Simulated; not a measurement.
# Hg2I4, a composed functional: a self-consistent calculation at fixed positions

Program: an electronic-structure code (development build), plane waves with its own PAW datasets. The cell is a known structure type with other elements put in, then strained and with its atoms displaced. It was generated, and needn't be a real material.

## Input

Lengths are in Å, energies in eV and positions fractional. Keys for the starting density, mixing and convergence are left out.

```yaml
crystal:
  lattice:
    - [2.489504, 3.650285, 0.00115]
    - [2.486978, -3.648562, 0.001365]
    - [-0.006705, 0.000391, -13.256863]
  atoms:
    - { symbol: Hg, position: [0.400922, 0.675335, 0.963504] }
    - { symbol: Hg, position: [0.6604, 0.272521, 0.516333] }
    - { symbol: I, position: [0.053681, 0.948494, 0.86728] }
    - { symbol: I, position: [0.923772, 0.09958, 0.348926] }
    - { symbol: I, position: [0.362812, 0.59627, 0.611729] }
    - { symbol: I, position: [0.5722, 0.270788, 0.133811] }
kpoints:
  mp_grid: { grid: [5, 5, 2], shift: [0.5, 0.5, 0.5] }
magnetization:
  spin_polarized: false
scf:
  occupations: { method: fermi_dirac, width: 0.0375 }
  lower_state_search: "off"
hamiltonian:
  pseudopotentials: { kind: paw }
  xc:
    exchange: { pbe: { weight: 1.0, kappa: 0.479, mu: 0.1923 } }
    correlation: pbe
basis:
  ecutwfc: 420
```

## Result

- Free energy: -57425.4010 eV per cell, -9570.9002 eV per atom (its zero depends on the PAW datasets)
- Energy extrapolated to zero smearing: -57425.4010 eV per cell
- Valence electrons: 108
- k-points at the start of the run: 25
- Spin: not polarised

Electrons near each atom are the smooth valence density's integral over a sphere (radii in Å: Hg 1.40, I 1.40). The spheres may overlap, only waves up to 11 Å⁻¹ are summed, and the values aren't ionic charges.

| Atom | Electrons |
|---|---|
| Hg 1 | 18.48 |
| Hg 2 | 18.54 |
| I 3 | 15.09 |
| I 4 | 15.01 |
| I 5 | 15.09 |
| I 6 | 14.97 |

Long-wave Fourier components of the smooth valence density, as the integral over the cell of the density times exp(-iG·r), in electrons:

| h k l | d, Å | Re | Im |
|---|---|---|---|
| 0 0 1 | 13.257 | -0.50 | 3.47 |
| 0 0 2 | 6.628 | 28.1 | 3.70 |
| 0 0 3 | 4.419 | -4.75 | 22.2 |
| 1 0 0 | 4.113 | -17.0 | 1.58 |
| 0 1 0 | 4.110 | 0.98 | -10.1 |
| 1 0 -1 | 3.929 | -22.0 | -15.5 |
| 1 0 1 | 3.927 | 14.5 | -17.1 |
| 0 1 -1 | 3.927 | 27.9 | 27.4 |
| 0 1 1 | 3.925 | -19.6 | 14.5 |
| 1 -1 0 | 3.649 | -1.04 | 8.69 |
| 1 -1 1 | 3.519 | 4.13 | 0.31 |
| 1 -1 -1 | 3.518 | 12.4 | -8.59 |
| 1 0 -2 | 3.496 | -23.0 | -33.2 |
| 0 1 -2 | 3.495 | -2.34 | -26.0 |

This state isn't known to be the ground state.
